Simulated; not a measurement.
# F6ReK2, a composed functional: a self-consistent calculation at fixed positions

Program: an electronic-structure code (development build), plane waves with its own PAW datasets. The cell is a slab in vacuum. It was generated, and needn't be a real material.

## Input

Lengths are in Å, energies in eV and positions fractional. Keys for the starting density, mixing and convergence are left out.

```yaml
crystal:
  lattice:
    - [5.701606, 0.0, 0.0]
    - [0.158644, 4.73228, 0.0]
    - [0.0, 0.0, 14.858407]
  atoms:
    - { symbol: F, position: [0.004205, 0.812052, 0.241892] }
    - { symbol: F, position: [0.476898, 0.800792, 0.254205] }
    - { symbol: F, position: [0.242071, 0.758756, 0.060815] }
    - { symbol: F, position: [0.487309, 0.235433, 0.121954] }
    - { symbol: F, position: [0.274358, 0.298028, 0.304263] }
    - { symbol: F, position: [0.010212, 0.245518, 0.127986] }
    - { symbol: Re, position: [0.231313, 0.033262, 0.178266] }
    - { symbol: K, position: [0.769594, 0.352663, 0.313409] }
    - { symbol: K, position: [0.754942, 0.694006, 0.060343] }
kpoints:
  mp_grid: { grid: [3, 4, 1], shift: [0.5, 0.0, 0.0] }
magnetization:
  spin_polarized: false
scf:
  occupations: { method: fermi_dirac }
  lower_state_search: "off"
hamiltonian:
  pseudopotentials: { kind: paw }
  xc: { exchange: r2scan, correlation: pbesol }
basis:
  ecutwfc: 500
```

## Result

- Free energy: -18856.2152 eV per cell, -2095.1350 eV per atom (its zero depends on the PAW datasets)
- Energy extrapolated to zero smearing: -18856.1030 eV per cell
- Valence electrons: 75
- k-points at the start of the run: 7
- Spin: not polarised

Electrons near each atom are the smooth valence density's integral over a sphere (radii in Å: F 0.96, Re 1.40, K 1.40). The spheres may overlap, only waves up to 11 Å⁻¹ are summed, and the values aren't ionic charges.

| Atom | Electrons |
|---|---|
| F 1 | 6.77 |
| F 2 | 6.71 |
| F 3 | 6.70 |
| F 4 | 6.76 |
| F 5 | 6.68 |
| F 6 | 6.87 |
| Re 7 | 14.05 |
| K 8 | 7.79 |
| K 9 | 7.79 |

Long-wave Fourier components of the smooth valence density, as the integral over the cell of the density times exp(-iG·r), in electrons:

| h k l | d, Å | Re | Im |
|---|---|---|---|
| 0 0 1 | 14.858 | 25.2 | -57.3 |
| 0 0 2 | 7.429 | -22.1 | -24.4 |
| 1 0 0 | 5.698 | 1.75 | -13.3 |
| 1 0 1 | 5.321 | -10.6 | -7.29 |
| 1 0 -1 | 5.321 | 13.3 | -4.46 |
| 0 0 3 | 4.953 | -2.94 | -0.04 |
| 0 1 0 | 4.732 | 8.17 | -1.75 |
| 1 0 2 | 4.521 | -10.5 | 5.85 |
| 1 0 -2 | 4.521 | 9.07 | 10.5 |
| 0 1 1 | 4.509 | 0.66 | -2.23 |
| 0 1 -1 | 4.509 | 10.6 | 14.4 |
| 0 1 2 | 3.991 | -5.56 | -4.60 |
| 0 1 -2 | 3.991 | -9.64 | 17.8 |
| 1 0 3 | 3.738 | 0.41 | 10.3 |

This state isn't known to be the ground state.
